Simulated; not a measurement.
# Pr2Zn2, r2SCAN: a self-consistent calculation at fixed positions

Program: an electronic-structure code (development build), plane waves with its own PAW datasets. The cell matches entry 1537619 of the Crystallography Open Database, at 0.979 times its volume per atom.

## Input

Lengths are in Å, energies in eV and positions fractional. Keys for the starting density, mixing and convergence are left out.

```yaml
crystal:
  lattice:
    - [3.66586014, 3.66586014, 0.0]
    - [3.66586014, -3.66586014, 0.0]
    - [0.0, 0.0, 3.66586014]
  atoms:
    - { symbol: Pr, position: [0.0, 0.0, 0.0], spin: 2.0 }
    - { symbol: Pr, position: [0.5, 0.5, 0.0], spin: 2.0 }
    - { symbol: Zn, position: [0.0, 0.5, 0.5] }
    - { symbol: Zn, position: [0.5, 0.0, 0.5] }
kpoints:
  mp_grid: { grid: [4, 4, 5], shift: [0.0, 0.0, 0.0] }
magnetization:
  spin_polarized: true
scf:
  occupations: { method: fermi_dirac }
hamiltonian:
  pseudopotentials: { kind: paw }
  xc: r2scan
basis:
  ecutwfc: 500
```

## Result

- Free energy: -20550.1278 eV per cell, -5137.5320 eV per atom (its zero depends on the PAW datasets)
- Energy extrapolated to zero smearing: -20550.0302 eV per cell
- Valence electrons: 50
- k-points at the start of the run: 42 (the crystal's symmetry wasn't imposed)
- Spin: collinear
- Total spin moment of the cell: about 5.5 μB

Electrons near each atom are the smooth valence density's integral over a sphere (radii in Å: Pr 1.40, Zn 1.40). The spheres may overlap, only waves up to 11 Å⁻¹ are summed, and the values aren't ionic charges. The spin moments are the program's own, from other spheres that don't overlap.

| Atom | Electrons | Spin moment, μB |
|---|---|---|
| Pr 1 | 10.44 | 2.37 |
| Pr 2 | 10.44 | 2.37 |
| Zn 3 | 11.29 | 0.06 |
| Zn 4 | 11.29 | 0.06 |

Long-wave Fourier components of the smooth valence density, as its integral over the cell times exp(-iG·r), in electrons:

| h k l | d, Å | Re | Im |
|---|---|---|---|
| 0 0 1 | 3.666 | -4.46 | 0.00 |
| 1 1 0 | 3.666 | -4.44 | 0.00 |
| 1 -1 0 | 3.666 | -4.44 | 0.00 |
| 0 2 0 | 2.592 | 24.3 | 0.00 |
| 1 1 1 | 2.592 | 24.3 | 0.00 |
| 1 1 -1 | 2.592 | 24.4 | 0.00 |
| 1 -1 1 | 2.592 | 24.3 | 0.00 |
| 1 -1 -1 | 2.592 | 24.3 | 0.00 |
| 2 0 0 | 2.592 | 24.3 | 0.00 |
| 0 2 1 | 2.116 | -7.28 | 0.00 |
| 0 2 -1 | 2.116 | -7.28 | 0.00 |
| 2 0 1 | 2.116 | -7.28 | 0.00 |
| 2 0 -1 | 2.116 | -7.28 | 0.00 |
| 0 0 2 | 1.833 | 15.6 | 0.00 |

This state isn't known to be the ground state. An open f shell has many self-consistent states, and a run often ends in a higher one.
